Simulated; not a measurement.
# Bi4La2Au2, PBE: a self-consistent calculation at fixed positions

Program: an electronic-structure code (development build), plane waves with its own PAW datasets. The cell matches entry 1561799 of the Crystallography Open Database, at 1.025 times its volume per atom.

## Input

Lengths are in Å, energies in eV and positions fractional. Keys for the starting density, mixing and convergence are left out.

```yaml
crystal:
  lattice:
    - [4.661642, 0.0, 0.0]
    - [0.0, 4.661642, 0.0]
    - [0.0, 0.0, 10.019052]
  atoms:
    - { symbol: Bi, position: [0.25, 0.25, 0.818] }
    - { symbol: Bi, position: [0.75, 0.75, 0.182] }
    - { symbol: La, position: [0.75, 0.75, 0.7622] }
    - { symbol: La, position: [0.25, 0.25, 0.2378] }
    - { symbol: Bi, position: [0.75, 0.25, 0.5] }
    - { symbol: Bi, position: [0.25, 0.75, 0.5] }
    - { symbol: Au, position: [0.75, 0.25, 0.0] }
    - { symbol: Au, position: [0.25, 0.75, 0.0] }
kpoints:
  mp_grid: { grid: [4, 4, 2], shift: [0.5, 0.5, 0.0] }
magnetization:
  spin_polarized: false
scf:
  occupations: { method: fermi_dirac }
  lower_state_search: "off"
hamiltonian:
  pseudopotentials: { kind: paw }
  xc: pbe
basis:
  ecutwfc: 420
```

## Result

- Free energy: -88390.2995 eV per cell, -11048.7874 eV per atom (its zero depends on the PAW datasets)
- Energy extrapolated to zero smearing: -88390.2635 eV per cell
- Valence electrons: 120
- k-points at the start of the run: 6
- Spin: not polarised

Electrons near each atom are the smooth valence density's integral over a sphere (radii in Å: Bi 1.40, La 1.40, Au 1.40). The spheres may overlap, only waves up to 11 Å⁻¹ are summed, and the values aren't ionic charges.

| Atom | Electrons |
|---|---|
| Bi 1 | 12.92 |
| Bi 2 | 12.92 |
| La 3 | 8.22 |
| La 4 | 8.22 |
| Bi 5 | 12.86 |
| Bi 6 | 12.86 |
| Au 7 | 17.85 |
| Au 8 | 17.85 |

Long-wave Fourier components of the smooth valence density, as its integral over the cell times exp(-iG·r), in electrons:

| h k l | d, Å | Re | Im |
|---|---|---|---|
| 0 0 1 | 10.019 | 21.3 | 0.00 |
| 0 0 2 | 5.010 | 25.2 | 0.00 |
| 0 1 1 | 4.226 | 6.71 | 0.00 |
| 0 1 -1 | 4.226 | -6.71 | 0.00 |
| 1 0 1 | 4.226 | 6.71 | 0.00 |
| 1 0 -1 | 4.226 | -6.71 | 0.00 |
| 0 1 2 | 3.413 | 12.0 | 0.00 |
| 0 1 -2 | 3.413 | -12.0 | 0.00 |
| 1 0 2 | 3.413 | 12.0 | 0.00 |
| 1 0 -2 | 3.413 | -12.0 | 0.00 |
| 0 0 3 | 3.340 | -11.0 | 0.00 |
| 1 1 0 | 3.296 | 16.2 | 0.00 |
| 1 -1 0 | 3.296 | -16.2 | 0.00 |
| 1 1 1 | 3.131 | 0.31 | 0.00 |

This state isn't known to be the ground state.
